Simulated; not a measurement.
# Cr4Si4, a composed functional: a self-consistent calculation at fixed positions

Program: an electronic-structure code (development build), plane waves with its own PAW datasets. The cell is strained, with displaced atoms. It was generated, and needn't be a real material.

## Input

Lengths are in Å, energies in eV and positions fractional. Keys for the starting density, mixing and convergence are left out.

```yaml
crystal:
  lattice:
    - [4.554636, 0.018062, 0.061383]
    - [0.018062, 4.674373, -0.070338]
    - [0.061383, -0.070338, 4.56804]
  atoms:
    - { symbol: Cr, position: [0.138794, 0.141623, 0.154176] }
    - { symbol: Cr, position: [0.365956, 0.868154, 0.627686] }
    - { symbol: Cr, position: [0.626578, 0.346932, 0.84873] }
    - { symbol: Cr, position: [0.868406, 0.634796, 0.380405] }
    - { symbol: Si, position: [0.81577, 0.84468, 0.844627] }
    - { symbol: Si, position: [0.655367, 0.15474, 0.334101] }
    - { symbol: Si, position: [0.358956, 0.647833, 0.159025] }
    - { symbol: Si, position: [0.14688, 0.311939, 0.655018] }
kpoints:
  mp_grid: { grid: [4, 4, 4], shift: [0.0, 0.0, 0.0] }
magnetization:
  spin_polarized: false
scf:
  occupations: { method: gaussian, width: 0.0407 }
  lower_state_search: "off"
hamiltonian:
  pseudopotentials: { kind: paw }
  xc:
    exchange: { pbe: { weight: 1.0, kappa: 0.538, mu: 0.1415 } }
    correlation: pbe
basis:
  ecutwfc: 420
```

## Result

- Free energy: -15885.9341 eV per cell, -1985.7418 eV per atom (its zero depends on the PAW datasets)
- Energy extrapolated to zero smearing: -15885.9301 eV per cell
- Valence electrons: 72
- k-points at the start of the run: 36
- Spin: not polarised

Electrons near each atom are the smooth valence density's integral over a sphere (radii in Å: Cr 1.40, Si 1.40). The spheres may overlap, only waves up to 11 Å⁻¹ are summed, and the values aren't ionic charges.

| Atom | Electrons |
|---|---|
| Cr 1 | 13.95 |
| Cr 2 | 14.04 |
| Cr 3 | 14.02 |
| Cr 4 | 13.92 |
| Si 5 | 3.88 |
| Si 6 | 3.98 |
| Si 7 | 3.88 |
| Si 8 | 3.96 |

Long-wave Fourier components of the smooth valence density, as the integral over the cell of the density times exp(-iG·r), in electrons:

| h k l | d, Å | Re | Im |
|---|---|---|---|
| 0 1 0 | 4.673 | 1.18 | -1.62 |
| 0 0 1 | 4.565 | -3.19 | 0.20 |
| 1 0 0 | 4.553 | -0.97 | -0.33 |
| 0 1 -1 | 3.317 | 0.09 | -17.1 |
| 1 1 0 | 3.275 | -1.24 | -15.9 |
| 1 0 1 | 3.268 | -2.79 | -18.0 |
| 1 -1 0 | 3.247 | -0.48 | -16.9 |
| 0 1 1 | 3.217 | 0.36 | -17.4 |
| 1 0 -1 | 3.181 | 0.81 | 17.5 |
| 1 -1 1 | 2.698 | 11.2 | -12.0 |
| 1 1 -1 | 2.663 | 11.9 | -11.0 |
| 1 1 1 | 2.659 | 8.53 | 15.0 |
| 1 -1 -1 | 2.597 | 8.31 | 15.0 |
| 0 2 0 | 2.336 | -6.43 | -0.39 |

This state isn't known to be the ground state. Spin polarisation was switched off, and a magnetic state may lie much lower.
